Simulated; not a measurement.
# La6Sb2O6, a composed functional: a self-consistent calculation at fixed positions

Program: an electronic-structure code (development build), plane waves with its own PAW datasets. The cell is strained, with displaced atoms. It was generated, and needn't be a real material.

## Input

Lengths are in Å, energies in eV and positions fractional. Keys for the starting density, mixing and convergence are left out.

```yaml
crystal:
  lattice:
    - [0.001667, 4.135588, 0.079539]
    - [6.923783, -2.06498, 0.018936]
    - [-1.119507, 1.857297, -10.802332]
  atoms:
    - { symbol: La, position: [0.616447, 0.790364, 0.557902] }
    - { symbol: La, position: [0.395714, 0.210011, 0.437539] }
    - { symbol: La, position: [0.611224, 0.358759, 0.102187] }
    - { symbol: La, position: [0.350747, 0.654631, 0.899602] }
    - { symbol: La, position: [0.162505, 0.095591, 0.792411] }
    - { symbol: La, position: [0.855272, 0.897137, 0.20752] }
    - { symbol: Sb, position: [0.114849, 0.563518, 0.323541] }
    - { symbol: Sb, position: [0.861572, 0.443108, 0.683168] }
    - { symbol: O, position: [0.189212, 0.964638, 0.582023] }
    - { symbol: O, position: [0.833441, 0.031035, 0.413632] }
    - { symbol: O, position: [0.431718, 0.087199, 0.204877] }
    - { symbol: O, position: [0.559258, 0.917654, 0.802056] }
    - { symbol: O, position: [0.165159, 0.313168, 0.994374] }
    - { symbol: O, position: [0.841839, 0.69867, 0.017933] }
kpoints:
  mp_grid: { grid: [5, 3, 2], shift: [0.5, 0.0, 0.0] }
magnetization:
  spin_polarized: false
scf:
  occupations: { method: fermi_dirac, width: 0.0199 }
  lower_state_search: "off"
hamiltonian:
  pseudopotentials: { kind: paw }
  xc: { exchange: r2scan, correlation: pbe }
basis:
  ecutwfc: 500
```

## Result

- Free energy: -54020.7769 eV per cell, -3858.6269 eV per atom (its zero depends on the PAW datasets)
- Energy extrapolated to zero smearing: -54020.7769 eV per cell
- Valence electrons: 132
- k-points at the start of the run: 16
- Spin: not polarised

Electrons near each atom are the smooth valence density's integral over a sphere (radii in Å: La 1.40, Sb 1.40, O 0.95). The spheres may overlap, only waves up to 11 Å⁻¹ are summed, and the values aren't ionic charges.

| Atom | Electrons |
|---|---|
| La 1 | 8.16 |
| La 2 | 8.16 |
| La 3 | 8.27 |
| La 4 | 8.26 |
| La 5 | 8.19 |
| La 6 | 8.24 |
| Sb 7 | 13.25 |
| Sb 8 | 13.23 |
| O 9 | 5.75 |
| O 10 | 5.75 |
| O 11 | 5.73 |
| O 12 | 5.75 |
| O 13 | 5.71 |
| O 14 | 5.72 |

Long-wave Fourier components of the smooth valence density, as its integral over the cell times exp(-iG·r), in electrons:

| h k l | d, Å | Re | Im |
|---|---|---|---|
| 0 0 1 | 10.826 | -4.47 | -0.80 |
| 0 1 0 | 6.882 | 0.03 | 1.43 |
| 0 1 -1 | 6.124 | -7.09 | -0.10 |
| 0 1 1 | 5.536 | -9.91 | 0.08 |
| 0 0 2 | 5.413 | -6.42 | 0.62 |
| 0 1 -2 | 4.505 | 2.33 | -0.27 |
| 0 1 2 | 4.042 | -4.93 | 1.47 |
| 1 0 0 | 3.939 | 5.60 | -0.55 |
| 1 -1 0 | 3.901 | -3.42 | -3.64 |
| 1 -1 1 | 3.894 | 5.20 | -0.97 |
| 1 0 1 | 3.844 | -5.43 | -2.43 |
| 0 0 3 | 3.609 | 6.45 | -2.01 |
| 1 0 -1 | 3.574 | -2.62 | 0.13 |
| 1 -1 -1 | 3.481 | 9.07 | 2.33 |

This state isn't known to be the ground state.
